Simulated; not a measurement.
# TlW, r2SCAN: a self-consistent calculation at fixed positions

Program: an electronic-structure code (development build), plane waves with its own PAW datasets. The cell is a known structure type with other elements put in, at an estimated volume. It was generated, and needn't be a real material.

## Input

Lengths are in Å, energies in eV and positions fractional. Keys for the starting density, mixing and convergence are left out.

```yaml
crystal:
  lattice:
    - [3.47715392, 0.0, 0.0]
    - [0.0, 3.47715392, 0.0]
    - [0.0, 0.0, 3.47715392]
  atoms:
    - { symbol: Tl, position: [0.5, 0.5, 0.5] }
    - { symbol: W, position: [0.0, 0.0, 0.0] }
kpoints:
  mp_grid: { grid: [5, 5, 5], shift: [0.5, 0.5, 0.5] }
magnetization:
  spin_polarized: false
scf:
  occupations: { method: cold, width: 0.2514 }
  lower_state_search: "off"
hamiltonian:
  pseudopotentials: { kind: paw }
  xc: r2scan
basis:
  ecutwfc: 500
```

## Result

- Free energy: -21852.6391 eV per cell, -10926.3195 eV per atom (its zero depends on the PAW datasets)
- Energy extrapolated to zero smearing: -21852.6361 eV per cell
- Valence electrons: 27
- k-points at the start of the run: 10
- Spin: not polarised

Electrons near each atom are the smooth valence density's integral over a sphere (radii in Å: Tl 1.40, W 1.40). The spheres may overlap, only waves up to 11 Å⁻¹ are summed, and the values aren't ionic charges.

| Atom | Electrons |
|---|---|
| Tl 1 | 11.49 |
| W 2 | 12.05 |

Long-wave Fourier components of the smooth valence density, as its integral over the cell times exp(-iG·r), in electrons:

| h k l | d, Å | Re | Im |
|---|---|---|---|
| 0 0 1 | 3.477 | 0.48 | 0.00 |
| 0 1 0 | 3.477 | 0.48 | 0.00 |
| 1 0 0 | 3.477 | 0.48 | 0.00 |
| 0 1 1 | 2.459 | 10.9 | 0.00 |
| 0 1 -1 | 2.459 | 10.9 | 0.00 |
| 1 0 1 | 2.459 | 10.9 | 0.00 |
| 1 0 -1 | 2.459 | 10.9 | 0.00 |
| 1 1 0 | 2.459 | 10.9 | 0.00 |
| 1 -1 0 | 2.459 | 10.9 | 0.00 |
| 1 1 1 | 2.007 | 0.10 | 0.00 |
| 1 1 -1 | 2.007 | 0.10 | 0.00 |
| 1 -1 1 | 2.007 | 0.10 | 0.00 |
| 1 -1 -1 | 2.007 | 0.10 | 0.00 |
| 0 0 2 | 1.739 | 5.77 | 0.00 |

This state isn't known to be the ground state.
